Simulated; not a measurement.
# Co4Re4P4, LDA: a self-consistent calculation at fixed positions

Program: an electronic-structure code (development build), plane waves with its own PAW datasets. The cell is a known structure type with other elements put in, at an estimated volume. It was generated, and needn't be a real material.

## Input

Lengths are in Å, energies in eV and positions fractional. Keys for the starting density, mixing and convergence are left out.

```yaml
crystal:
  lattice:
    - [5.943766, 0.0, 0.0]
    - [0.0, 3.636774, 0.0]
    - [0.0, 0.0, 6.784433]
  atoms:
    - { symbol: Co, position: [0.1448, 0.25, 0.5613] }
    - { symbol: Co, position: [0.3552, 0.75, 0.0613] }
    - { symbol: Co, position: [0.6448, 0.25, 0.9387] }
    - { symbol: Co, position: [0.8552, 0.75, 0.4387] }
    - { symbol: Re, position: [0.0272, 0.25, 0.1715] }
    - { symbol: Re, position: [0.4728, 0.75, 0.6715] }
    - { symbol: Re, position: [0.5272, 0.25, 0.3285] }
    - { symbol: Re, position: [0.9728, 0.75, 0.8285] }
    - { symbol: P, position: [0.7667, 0.25, 0.6237] }
    - { symbol: P, position: [0.7333, 0.75, 0.1237] }
    - { symbol: P, position: [0.2667, 0.25, 0.8763] }
    - { symbol: P, position: [0.2333, 0.75, 0.3763] }
kpoints:
  mp_grid: { grid: [3, 5, 3], shift: [0.5, 0.0, 0.5] }
magnetization:
  spin_polarized: false
scf:
  occupations: { method: fermi_dirac }
  lower_state_search: "off"
hamiltonian:
  pseudopotentials: { kind: paw }
  xc: lda
total_charge: -1
basis:
  ecutwfc: 420
```

## Result

- Free energy: -65569.9728 eV per cell, -5464.1644 eV per atom (its zero depends on the PAW datasets)
- Energy extrapolated to zero smearing: -65569.7742 eV per cell
- Valence electrons: 149
- k-points at the start of the run: 12
- Spin: not polarised

Electrons near each atom are the smooth valence density's integral over a sphere (radii in Å: Co 1.39, Re 1.40, P 1.39). The spheres may overlap, only waves up to 11 Å⁻¹ are summed, and the values aren't ionic charges.

| Atom | Electrons |
|---|---|
| Co 1 | 17.56 |
| Co 2 | 17.56 |
| Co 3 | 17.56 |
| Co 4 | 17.56 |
| Re 5 | 13.87 |
| Re 6 | 13.87 |
| Re 7 | 13.87 |
| Re 8 | 13.87 |
| P 9 | 5.54 |
| P 10 | 5.54 |
| P 11 | 5.54 |
| P 12 | 5.54 |

Long-wave Fourier components of the smooth valence density, as its integral over the cell times exp(-iG·r), in electrons:

| h k l | d, Å | Re | Im |
|---|---|---|---|
| 1 0 1 | 4.471 | -13.4 | 0.00 |
| 1 0 -1 | 4.471 | -13.4 | 0.00 |
| 0 0 2 | 3.392 | 18.2 | 0.00 |
| 0 1 1 | 3.205 | -5.74 | 0.00 |
| 0 1 -1 | 3.205 | 5.74 | 0.00 |
| 2 0 0 | 2.972 | 11.7 | 0.00 |
| 1 0 2 | 2.946 | -25.5 | 0.00 |
| 1 0 -2 | 2.946 | 25.5 | 0.00 |
| 1 1 1 | 2.821 | 29.0 | 0.00 |
| 1 1 -1 | 2.821 | 29.0 | 0.00 |
| 1 -1 1 | 2.821 | -29.0 | 0.00 |
| 1 -1 -1 | 2.821 | -29.0 | 0.00 |
| 2 0 1 | 2.722 | 7.99 | 0.00 |
| 2 0 -1 | 2.722 | -7.99 | 0.00 |

This state isn't known to be the ground state.
